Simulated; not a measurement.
# RhCu2Ag, r2SCAN: a self-consistent calculation at fixed positions

Program: an electronic-structure code (development build), plane waves with its own PAW datasets. The cell is a known structure type with other elements put in, then strained and with its atoms displaced. It was generated, and needn't be a real material.

## Input

Lengths are in Å, energies in eV and positions fractional. Keys for the starting density, mixing and convergence are left out.

```yaml
crystal:
  lattice:
    - [-0.000306, 3.144924, 3.144687]
    - [3.144316, -0.000139, 3.14452]
    - [3.144844, 3.145285, -0.000667]
  atoms:
    - { symbol: Rh, position: [0.97644, 0.04802, 0.001085] }
    - { symbol: Cu, position: [0.292694, 0.23265, 0.242576] }
    - { symbol: Cu, position: [0.686711, 0.696083, 0.805731] }
    - { symbol: Ag, position: [0.472567, 0.465137, 0.630589] }
kpoints:
  mp_grid: { grid: [5, 5, 5], shift: [0.0, 0.0, 0.0] }
magnetization:
  spin_polarized: false
scf:
  occupations: { method: gaussian, width: 0.2233 }
  lower_state_search: "off"
hamiltonian:
  pseudopotentials: { kind: paw }
  xc: r2scan
basis:
  ecutwfc: 500
```

## Result

- Free energy: -27279.4176 eV per cell, -6819.8544 eV per atom (its zero depends on the PAW datasets)
- Energy extrapolated to zero smearing: -27279.3876 eV per cell
- Valence electrons: 74
- k-points at the start of the run: 63
- Spin: not polarised

Electrons near each atom are the smooth valence density's integral over a sphere (radii in Å: Rh 1.40, Cu 1.40, Ag 1.40). The spheres may overlap, only waves up to 11 Å⁻¹ are summed, and the values aren't ionic charges.

| Atom | Electrons |
|---|---|
| Rh 1 | 16.17 |
| Cu 2 | 18.69 |
| Cu 3 | 18.73 |
| Ag 4 | 18.26 |

Long-wave Fourier components of the smooth valence density, as its integral over the cell times exp(-iG·r), in electrons:

| h k l | d, Å | Re | Im |
|---|---|---|---|
| 0 0 1 | 3.632 | 8.76 | 9.43 |
| 1 0 0 | 3.631 | -12.1 | -1.28 |
| 0 1 0 | 3.631 | -5.66 | -7.60 |
| 1 1 1 | 3.631 | 6.92 | 5.03 |
| 1 0 1 | 3.145 | -7.96 | -3.74 |
| 1 1 0 | 3.145 | -2.63 | -4.40 |
| 0 1 1 | 3.145 | -8.23 | -13.0 |
| 0 1 -1 | 2.224 | 34.0 | 14.6 |
| 1 0 -1 | 2.224 | 33.6 | 13.7 |
| 1 1 2 | 2.224 | 35.2 | -10.7 |
| 1 -1 0 | 2.224 | 40.3 | -0.87 |
| 2 1 1 | 2.224 | 37.2 | 1.58 |
| 1 2 1 | 2.223 | 37.8 | 2.67 |
| 1 0 2 | 1.897 | 3.95 | 8.88 |

This state isn't known to be the ground state.
